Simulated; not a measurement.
# Rb3Cl6Sc, a composed functional: a self-consistent calculation at fixed positions

Program: an electronic-structure code (development build), plane waves with its own PAW datasets. The cell matches entry 7700433 of the Crystallography Open Database, at 1.025 times its volume per atom.

## Input

Lengths are in Å, energies in eV and positions fractional. Keys for the starting density, mixing and convergence are left out.

```yaml
crystal:
  lattice:
    - [0.0, 5.387303, 5.387303]
    - [5.387303, 0.0, 5.387303]
    - [5.387303, 5.387303, 0.0]
  atoms:
    - { symbol: Rb, position: [0.25, 0.25, 0.25] }
    - { symbol: Rb, position: [0.75, 0.75, 0.75] }
    - { symbol: Rb, position: [0.5, 0.5, 0.5] }
    - { symbol: Cl, position: [0.2299, 0.7701, 0.7701] }
    - { symbol: Cl, position: [0.7701, 0.2299, 0.7701] }
    - { symbol: Cl, position: [0.7701, 0.2299, 0.2299] }
    - { symbol: Cl, position: [0.2299, 0.7701, 0.2299] }
    - { symbol: Cl, position: [0.7701, 0.7701, 0.2299] }
    - { symbol: Cl, position: [0.2299, 0.2299, 0.7701] }
    - { symbol: Sc, position: [0.0, 0.0, 0.0] }
kpoints:
  mp_grid: { grid: [2, 2, 2], shift: [0, 0, 0] }
magnetization:
  spin_polarized: false
scf:
  occupations: { method: gaussian, width: 0.0605 }
hamiltonian:
  pseudopotentials: { kind: paw }
  xc:
    exchange: pbe
    correlation: pbe
    exx: [{ coeff: 0.186, omega: 0.59 }, { coeff: 0.089 }]
basis:
  ecutwfc: 420
```

## Result

The hybrid ran on the mesh above. Its free energy and density were then corrected to a 3×3×3 mesh, by adding the change that a PBE run showed between the two meshes.

- Free energy: -18443.9363 eV per cell, -1844.3936 eV per atom (its zero depends on the PAW datasets)
- Valence electrons: 80
- k-points at the start of the run: 3
- Spin: not polarised

Electrons near each atom are the smooth valence density's integral over a sphere (radii in Å: Rb 1.40, Cl 1.28, Sc 1.40). The spheres may overlap, only waves up to 11 Å⁻¹ are summed, and the values aren't ionic charges.

| Atom | Electrons |
|---|---|
| Rb 1 | 7.42 |
| Rb 2 | 7.42 |
| Rb 3 | 7.57 |
| Cl 4 | 6.27 |
| Cl 5 | 6.27 |
| Cl 6 | 6.27 |
| Cl 7 | 6.27 |
| Cl 8 | 6.27 |
| Cl 9 | 6.27 |
| Sc 10 | 9.55 |

Long-wave Fourier components of the smooth valence density, as its integral over the cell times exp(-iG·r), in electrons:

| h k l | d, Å | Re | Im |
|---|---|---|---|
| 0 0 1 | 6.221 | 6.55 | 0.00 |
| 0 1 0 | 6.221 | 6.55 | 0.00 |
| 1 0 0 | 6.221 | 6.55 | 0.00 |
| 1 1 1 | 6.221 | 6.55 | 0.00 |
| 0 1 1 | 5.387 | 14.0 | 0.00 |
| 1 0 1 | 5.387 | 14.0 | 0.00 |
| 1 1 0 | 5.387 | 14.0 | 0.00 |
| 0 1 -1 | 3.809 | 14.6 | 0.00 |
| 1 0 -1 | 3.809 | 14.6 | 0.00 |
| 1 1 2 | 3.809 | 14.6 | 0.00 |
| 1 2 1 | 3.809 | 14.6 | 0.00 |
| 1 -1 0 | 3.809 | 14.6 | 0.00 |
| 2 1 1 | 3.809 | 14.6 | 0.00 |
| 0 1 2 | 3.249 | 1.01 | 0.00 |

This state isn't known to be the ground state.
